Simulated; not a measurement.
# Li2S2O6F2, r2SCAN: a self-consistent calculation at fixed positions

Program: an electronic-structure code (development build), plane waves with its own PAW datasets. The cell is a known structure type with other elements put in, at an estimated volume, with no exact symmetry. It was generated, and needn't be a real material.

## Input

Lengths are in Å, energies in eV and positions fractional. Keys for the starting density, mixing and convergence are left out.

```yaml
crystal:
  lattice:
    - [4.18034349, 3.8131181, -0.0150561]
    - [4.17412866, -3.806153, 0.03000786]
    - [-0.00871904, 0.02945137, -4.85822881]
  atoms:
    - { symbol: Li, position: [0.192116, 0.804164, 0.009144] }
    - { symbol: Li, position: [0.806934, 0.19708, 0.00595] }
    - { symbol: S, position: [0.288247, 0.287187, 0.727161] }
    - { symbol: S, position: [0.704617, 0.706006, 0.274074] }
    - { symbol: O, position: [0.531985, 0.215267, 0.786304] }
    - { symbol: O, position: [0.780907, 0.465225, 0.215074] }
    - { symbol: O, position: [0.465002, 0.788163, 0.213498] }
    - { symbol: O, position: [0.210711, 0.527901, 0.773309] }
    - { symbol: F, position: [0.268183, 0.27092, 0.417179] }
    - { symbol: F, position: [0.725964, 0.735059, 0.577732] }
    - { symbol: O, position: [0.132347, 0.128773, 0.821603] }
    - { symbol: O, position: [0.867757, 0.86314, 0.170681] }
kpoints:
  mp_grid: { grid: [3, 3, 4], shift: [0.5, 0.5, 0.5] }
magnetization:
  spin_polarized: false
scf:
  occupations: { method: gaussian, width: 0.0352 }
  lower_state_search: "off"
hamiltonian:
  pseudopotentials: { kind: paw }
  xc: r2scan
basis:
  ecutwfc: 500
```

## Result

- Free energy: -7254.1024 eV per cell, -604.5085 eV per atom (its zero depends on the PAW datasets)
- Energy extrapolated to zero smearing: -7254.1024 eV per cell
- Valence electrons: 68
- k-points at the start of the run: 18
- Spin: not polarised

Electrons near each atom are the smooth valence density's integral over a sphere (radii in Å: Li 1.40, S 1.32, O 0.95, F 0.96). The spheres may overlap, only waves up to 11 Å⁻¹ are summed, and the values aren't ionic charges.

| Atom | Electrons |
|---|---|
| Li 1 | 3.56 |
| Li 2 | 3.62 |
| S 3 | 11.14 |
| S 4 | 11.04 |
| O 5 | 6.03 |
| O 6 | 6.07 |
| O 7 | 6.05 |
| O 8 | 6.08 |
| F 9 | 6.91 |
| F 10 | 6.92 |
| O 11 | 6.11 |
| O 12 | 6.06 |

Long-wave Fourier components of the smooth valence density, as its integral over the cell times exp(-iG·r), in electrons:

| h k l | d, Å | Re | Im |
|---|---|---|---|
| 1 0 0 | 5.634 | -3.24 | -0.13 |
| 0 1 0 | 5.625 | -2.98 | -0.11 |
| 0 0 1 | 4.858 | 1.80 | -0.19 |
| 1 1 0 | 4.177 | -14.9 | -0.25 |
| 1 -1 0 | 3.809 | 16.5 | 0.06 |
| 0 1 -1 | 3.697 | -9.82 | -0.18 |
| 1 0 1 | 3.691 | 18.4 | 0.73 |
| 1 0 -1 | 3.667 | -9.90 | 0.15 |
| 0 1 1 | 3.656 | 18.6 | 0.21 |
| 1 1 -1 | 3.173 | 24.3 | 0.27 |
| 1 1 1 | 3.162 | 2.21 | -0.47 |
| 1 -1 1 | 3.015 | -10.6 | -0.62 |
| 1 -1 -1 | 2.980 | -9.96 | -0.97 |
| 2 0 0 | 2.817 | -16.8 | -0.79 |

This state isn't known to be the ground state.
